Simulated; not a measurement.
# Cu2Cr4O8, PBE +U: a self-consistent calculation at fixed positions

Program: an electronic-structure code (development build), plane waves with its own PAW datasets. The cell matches entry 2006190 of the Crystallography Open Database, at 1.035 times its volume per atom.

## Input

Lengths are in Å, energies in eV and positions fractional. Keys for the starting density, mixing and convergence are left out.

```yaml
crystal:
  lattice:
    - [-3.05206586, 3.05206586, 3.93959837]
    - [3.05206586, -3.05206586, 3.93959837]
    - [3.05206586, 3.05206586, -3.93959837]
  atoms:
    - { symbol: Cu, position: [0.125, 0.875, 0.25] }
    - { symbol: Cu, position: [0.875, 0.125, 0.75] }
    - { symbol: Cr, position: [0.0, 0.5, 0.5] }
    - { symbol: Cr, position: [0.5, 0.5, 0.5] }
    - { symbol: Cr, position: [0.5, 0.5, 0.0] }
    - { symbol: Cr, position: [0.5, 0.0, 0.0] }
    - { symbol: O, position: [0.7152, 0.248, 0.4672] }
    - { symbol: O, position: [0.248, 0.2808, 0.5328] }
    - { symbol: O, position: [0.2808, 0.248, 0.0328] }
    - { symbol: O, position: [0.248, 0.7152, 0.9672] }
    - { symbol: O, position: [0.2848, 0.752, 0.5328] }
    - { symbol: O, position: [0.752, 0.2848, 0.0328] }
    - { symbol: O, position: [0.7192, 0.752, 0.9672] }
    - { symbol: O, position: [0.752, 0.7192, 0.4672] }
kpoints:
  mp_grid: { grid: [4, 4, 4], shift: [0.0, 0.0, 0.0] }
magnetization:
  spin_polarized: true
scf:
  occupations: { method: fermi_dirac }
hamiltonian:
  pseudopotentials: { kind: paw }
  xc: pbe
  hubbard:
    projectors: all-electron-ortho-atomic
    sites:
      - { species: Cr, l: d, u_eff: 6.7 }
      - { species: Cu, l: d, u_eff: 2.81 }
basis:
  ecutwfc: 420
```

## Result

- Free energy: -31287.0761 eV per cell, -2234.7911 eV per atom (its zero depends on the PAW datasets)
- Energy extrapolated to zero smearing: -31287.0628 eV per cell
- Valence electrons: 142
- k-points at the start of the run: 36 (the crystal's symmetry wasn't imposed)
- Spin: collinear
- Total spin moment of the cell: about 10.0 μB

Electrons near each atom are the smooth valence density's integral over a sphere (radii in Å: Cu 1.40, Cr 1.40, O 0.95). The spheres may overlap, only waves up to 11 Å⁻¹ are summed, and the values aren't ionic charges. The spin moments are the program's own, from other spheres that don't overlap.

| Atom | Electrons | Spin moment, μB |
|---|---|---|
| Cu 1 | 18.80 | -0.62 |
| Cu 2 | 18.80 | -0.62 |
| Cr 3 | 13.90 | 2.55 |
| Cr 4 | 13.90 | 2.55 |
| Cr 5 | 13.90 | 2.55 |
| Cr 6 | 13.90 | 2.55 |
| O 7 | 5.76 | -0.14 |
| O 8 | 5.76 | -0.14 |
| O 9 | 5.76 | -0.14 |
| O 10 | 5.76 | -0.14 |
| O 11 | 5.76 | -0.14 |
| O 12 | 5.76 | -0.14 |
| O 13 | 5.76 | -0.14 |
| O 14 | 5.76 | -0.14 |

Long-wave Fourier components of the smooth valence density, as its integral over the cell times exp(-iG·r), in electrons:

| h k l | d, Å | Re | Im |
|---|---|---|---|
| 0 1 0 | 4.825 | -3.50 | 0.00 |
| 0 1 -1 | 4.825 | 3.50 | 0.00 |
| 1 0 0 | 4.825 | -3.50 | 0.00 |
| 1 0 -1 | 4.825 | -3.50 | 0.00 |
| 1 -1 1 | 3.052 | -30.6 | 0.00 |
| 1 -1 -1 | 3.052 | 30.6 | 0.00 |
| 0 2 -1 | 2.910 | -28.3 | 0.00 |
| 1 1 0 | 2.910 | 28.3 | 0.00 |
| 1 1 -2 | 2.910 | -28.3 | 0.00 |
| 2 0 -1 | 2.910 | 28.3 | 0.00 |
| 0 1 1 | 2.579 | 32.2 | 0.00 |
| 0 1 -2 | 2.579 | -32.2 | 0.00 |
| 1 0 1 | 2.579 | -32.2 | 0.00 |
| 1 0 -2 | 2.579 | -32.2 | 0.00 |

This state isn't known to be the ground state.
